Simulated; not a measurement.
# Sr4Pd4In2, PBE: a self-consistent calculation at fixed positions

Program: an electronic-structure code (development build), plane waves with its own PAW datasets. The cell is strained, with displaced atoms. It was generated, and needn't be a real material.

## Input

Lengths are in Å, energies in eV and positions fractional. Keys for the starting density, mixing and convergence are left out.

```yaml
crystal:
  lattice:
    - [-0.005363, 5.961516, 0.018694]
    - [5.280889, -2.985417, -0.091613]
    - [2.103979, -0.026745, -7.983883]
  atoms:
    - { symbol: Sr, position: [0.473288, 0.702663, 0.646885] }
    - { symbol: Sr, position: [0.780768, 0.297057, 0.85707] }
    - { symbol: Sr, position: [0.488583, 0.291585, 0.353093] }
    - { symbol: Sr, position: [0.214055, 0.684547, 0.147027] }
    - { symbol: Pd, position: [0.2904, 0.265963, 0.008825] }
    - { symbol: Pd, position: [0.011256, 0.739103, 0.487956] }
    - { symbol: Pd, position: [0.706069, 0.735231, 0.006222] }
    - { symbol: Pd, position: [0.011004, 0.285595, 0.481258] }
    - { symbol: In, position: [0.105601, 0.962423, 0.754528] }
    - { symbol: In, position: [0.869554, 0.988772, 0.239556] }
kpoints:
  mp_grid: { grid: [4, 4, 3], shift: [0.0, 0.0, 0.5] }
magnetization:
  spin_polarized: false
scf:
  occupations: { method: fermi_dirac }
  lower_state_search: "off"
hamiltonian:
  pseudopotentials: { kind: paw }
  xc: pbe
basis:
  ecutwfc: 420
```

## Result

- Free energy: -53270.0633 eV per cell, -5327.0063 eV per atom (its zero depends on the PAW datasets)
- Energy extrapolated to zero smearing: -53269.9743 eV per cell
- Valence electrons: 138
- k-points at the start of the run: 26
- Spin: not polarised

Electrons near each atom are the smooth valence density's integral over a sphere (radii in Å: Sr 1.40, Pd 1.40, In 1.40). The spheres may overlap, only waves up to 11 Å⁻¹ are summed, and the values aren't ionic charges.

| Atom | Electrons |
|---|---|
| Sr 1 | 8.06 |
| Sr 2 | 8.07 |
| Sr 3 | 8.10 |
| Sr 4 | 8.10 |
| Pd 5 | 17.30 |
| Pd 6 | 17.31 |
| Pd 7 | 17.35 |
| Pd 8 | 17.26 |
| In 9 | 11.54 |
| In 10 | 11.63 |

Long-wave Fourier components of the smooth valence density, as its integral over the cell times exp(-iG·r), in electrons:

| h k l | d, Å | Re | Im |
|---|---|---|---|
| 0 0 1 | 7.950 | 1.41 | -4.99 |
| 1 -1 0 | 5.143 | 29.2 | 0.27 |
| 1 0 0 | 5.142 | 26.9 | -2.78 |
| 0 1 0 | 5.083 | 4.23 | 3.20 |
| 0 1 1 | 4.928 | -1.13 | 0.33 |
| 1 -1 -1 | 4.628 | 17.9 | 3.99 |
| 1 0 1 | 4.602 | -23.8 | 1.91 |
| 1 0 -1 | 4.081 | -29.1 | 4.73 |
| 1 -1 1 | 4.063 | 29.6 | -2.03 |
| 0 0 2 | 3.975 | 30.3 | 2.13 |
| 0 1 -1 | 3.838 | 4.25 | -1.18 |
| 0 1 2 | 3.645 | -0.45 | -2.79 |
| 1 -1 -2 | 3.386 | 0.71 | 3.59 |
| 1 0 2 | 3.366 | -1.09 | 2.80 |

This state isn't known to be the ground state.
